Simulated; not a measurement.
# NaBr, PBE: a self-consistent calculation at fixed positions

Program: an electronic-structure code (development build), plane waves with its own PAW datasets. The cell is strained, with displaced atoms. It was generated, and needn't be a real material.

## Input

Lengths are in Å, energies in eV and positions fractional. Keys for the starting density, mixing and convergence are left out.

```yaml
crystal:
  lattice:
    - [-0.078441, 3.027008, 2.960749]
    - [2.878369, -0.023794, 2.906102]
    - [2.891316, 2.985308, -0.036741]
  atoms:
    - { symbol: Na, position: [0.983736, 0.987992, 0.005545] }
    - { symbol: Br, position: [0.499584, 0.492895, 0.516562] }
kpoints:
  mp_grid: { grid: [5, 5, 5], shift: [0.0, 0.5, 0.5] }
magnetization:
  spin_polarized: false
scf:
  occupations: { method: fermi_dirac }
  lower_state_search: "off"
hamiltonian:
  pseudopotentials: { kind: paw }
  xc: pbe
basis:
  ecutwfc: 420
```

## Result

- Free energy: -4272.7412 eV per cell, -2136.3706 eV per atom (its zero depends on the PAW datasets)
- Energy extrapolated to zero smearing: -4272.7412 eV per cell
- Valence electrons: 16
- k-points at the start of the run: 63
- Spin: not polarised

Electrons near each atom are the smooth valence density's integral over a sphere (radii in Å: Na 1.40, Br 1.40). The spheres may overlap, only waves up to 11 Å⁻¹ are summed, and the values aren't ionic charges.

| Atom | Electrons |
|---|---|
| Na 1 | 8.24 |
| Br 2 | 6.13 |

Long-wave Fourier components of the smooth valence density, as the integral over the cell of the density times exp(-iG·r), in electrons:

| h k l | d, Å | Re | Im |
|---|---|---|---|
| 1 0 0 | 3.490 | 3.27 | 0.71 |
| 0 0 1 | 3.426 | 3.38 | 0.14 |
| 0 1 0 | 3.404 | 3.37 | 0.37 |
| 1 1 1 | 3.368 | 3.35 | 1.20 |
| 1 0 1 | 3.018 | 9.56 | 0.15 |
| 1 1 0 | 2.951 | 9.29 | 1.30 |
| 0 1 1 | 2.922 | 9.30 | 0.10 |
| 1 -1 0 | 2.123 | 6.57 | 0.11 |
| 2 1 1 | 2.115 | 6.38 | 1.29 |
| 1 0 -1 | 2.109 | 6.46 | 0.86 |
| 0 1 -1 | 2.104 | 6.46 | 0.75 |
| 1 1 2 | 2.077 | 6.35 | 0.45 |
| 1 2 1 | 2.045 | 6.13 | 1.16 |
| 2 0 1 | 1.830 | 4.52 | 0.87 |

This state isn't known to be the ground state.
